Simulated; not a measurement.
# NbRh2, r2SCAN: a self-consistent calculation at fixed positions

Program: an electronic-structure code (development build), plane waves with its own PAW datasets. The cell is a known structure type with other elements put in, then strained and with its atoms displaced. It was generated, and needn't be a real material.

## Input

Lengths are in Å, energies in eV and positions fractional. Keys for the starting density, mixing and convergence are left out.

```yaml
crystal:
  lattice:
    - [-0.007908, 0.00421, 3.890919]
    - [2.80754, -0.002262, -0.005702]
    - [1.404348, 4.183109, -1.943779]
  atoms:
    - { symbol: Nb, position: [0.984796, 0.009605, 0.988952] }
    - { symbol: Rh, position: [0.331289, 0.68162, 0.659818] }
    - { symbol: Rh, position: [0.665392, 0.32622, 0.328101] }
kpoints:
  mp_grid: { grid: [5, 7, 4], shift: [0.5, 0.5, 0.0] }
magnetization:
  spin_polarized: false
scf:
  occupations: { method: cold, width: 0.0216 }
  lower_state_search: "off"
hamiltonian:
  pseudopotentials: { kind: paw }
  xc: r2scan
basis:
  ecutwfc: 500
```

## Result

- Free energy: -17395.3092 eV per cell, -5798.4364 eV per atom (its zero depends on the PAW datasets)
- Energy extrapolated to zero smearing: -17395.3090 eV per cell
- Valence electrons: 47
- k-points at the start of the run: 71
- Spin: not polarised

Electrons near each atom are the smooth valence density's integral over a sphere (radii in Å: Nb 1.40, Rh 1.40). The spheres may overlap, only waves up to 11 Å⁻¹ are summed, and the values aren't ionic charges.

| Atom | Electrons |
|---|---|
| Nb 1 | 11.42 |
| Rh 2 | 16.43 |
| Rh 3 | 16.42 |

Long-wave Fourier components of the smooth valence density, as its integral over the cell times exp(-iG·r), in electrons:

| h k l | d, Å | Re | Im |
|---|---|---|---|
| 0 0 1 | 4.186 | -4.32 | 0.12 |
| 1 0 0 | 3.531 | -4.14 | 0.64 |
| 1 0 -1 | 3.526 | -4.10 | 0.54 |
| 0 1 0 | 2.663 | -2.64 | -0.14 |
| 0 1 1 | 2.661 | -4.87 | -0.09 |
| 1 -1 -1 | 2.281 | 20.6 | 0.35 |
| 1 1 0 | 2.272 | 20.5 | -0.07 |
| 1 0 1 | 2.270 | 20.4 | 1.52 |
| 1 0 -2 | 2.265 | 20.4 | -1.24 |
| 0 0 2 | 2.093 | -3.06 | 0.02 |
| 1 -1 0 | 2.005 | -3.84 | 0.31 |
| 1 -1 -2 | 2.001 | -2.26 | 0.30 |
| 1 1 -1 | 1.997 | -3.78 | 0.26 |
| 1 1 1 | 1.997 | -2.28 | 0.24 |

This state isn't known to be the ground state.
